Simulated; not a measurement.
# Mo4S8AlSe, a composed functional: a self-consistent calculation at fixed positions

Program: an electronic-structure code (development build), plane waves with its own PAW datasets. The cell is a crystal's, with a point defect. It was generated, and needn't be a real material.

## Input

Lengths are in Å, energies in eV and positions fractional. Keys for the starting density, mixing and convergence are left out.

```yaml
crystal:
  lattice:
    - [6.667492, 0.155505, 0.156471]
    - [3.431156, 6.703024, 0.163055]
    - [3.469055, 2.34973, 5.755763]
  atoms:
    - { symbol: Mo, position: [0.401883, 0.396643, 0.409328] }
    - { symbol: S, position: [0.640888, 0.639251, 0.628613] }
    - { symbol: S, position: [0.648602, 0.64457, 0.097223] }
    - { symbol: S, position: [0.077369, 0.641022, 0.655831] }
    - { symbol: S, position: [0.620061, 0.103849, 0.651125] }
    - { symbol: Al, position: [0.998865, 0.985293, 0.010293] }
    - { symbol: S, position: [0.150381, 0.147578, 0.613404] }
    - { symbol: S, position: [0.587006, 0.142462, 0.162047] }
    - { symbol: S, position: [0.136545, 0.601715, 0.145124] }
    - { symbol: S, position: [0.136893, 0.137734, 0.150794] }
    - { symbol: Mo, position: [0.401195, 0.397348, 0.824527] }
    - { symbol: Mo, position: [0.812471, 0.398383, 0.392171] }
    - { symbol: Mo, position: [0.410149, 0.806418, 0.395142] }
    - { symbol: Se, position: [0.372209, 0.873823, 0.776669] }
kpoints:
  mp_grid: { grid: [4, 3, 3], shift: [0.5, 0.5, 0.0] }
magnetization:
  spin_polarized: false
scf:
  occupations: { method: methfessel_paxton, width: 0.0773 }
  lower_state_search: "off"
hamiltonian:
  pseudopotentials: { kind: paw }
  xc: { exchange: r2scan, correlation: pbesol }
total_charge: 1
basis:
  ecutwfc: 500
```

## Result

- Free energy: -33209.2704 eV per cell, -2372.0907 eV per atom (its zero depends on the PAW datasets)
- Energy extrapolated to zero smearing: -33209.2699 eV per cell
- Valence electrons: 122
- k-points at the start of the run: 18
- Spin: not polarised

Electrons near each atom are the smooth valence density's integral over a sphere (radii in Å: Mo 1.40, S 1.32, Al 1.40, Se 1.40). The spheres may overlap, only waves up to 11 Å⁻¹ are summed, and the values aren't ionic charges.

| Atom | Electrons |
|---|---|
| Mo 1 | 12.68 |
| S 2 | 5.80 |
| S 3 | 5.53 |
| S 4 | 5.35 |
| S 5 | 5.54 |
| Al 6 | 2.48 |
| S 7 | 5.82 |
| S 8 | 5.43 |
| S 9 | 5.49 |
| S 10 | 5.38 |
| Mo 11 | 12.56 |
| Mo 12 | 12.67 |
| Mo 13 | 12.65 |
| Se 14 | 15.86 |

Long-wave Fourier components of the smooth valence density, as its integral over the cell times exp(-iG·r), in electrons:

| h k l | d, Å | Re | Im |
|---|---|---|---|
| 0 1 0 | 6.119 | -12.6 | -0.01 |
| 1 1 1 | 5.778 | -7.23 | 8.65 |
| 0 0 1 | 5.644 | -18.7 | 3.41 |
| 1 0 0 | 5.496 | -32.0 | -18.8 |
| 0 1 1 | 5.274 | 1.44 | 11.3 |
| 1 0 1 | 4.880 | 18.9 | -11.6 |
| 1 1 0 | 4.811 | 6.92 | -13.3 |
| 1 2 1 | 3.744 | 13.6 | 5.74 |
| 1 -1 0 | 3.617 | -7.51 | -1.55 |
| 1 1 2 | 3.547 | 7.53 | 14.0 |
| 0 1 -1 | 3.530 | 13.2 | -6.55 |
| 1 0 -1 | 3.390 | -6.01 | 5.54 |
| 2 1 1 | 3.330 | -5.29 | -9.93 |
| 0 2 1 | 3.263 | -2.90 | -8.60 |

This state isn't known to be the ground state.
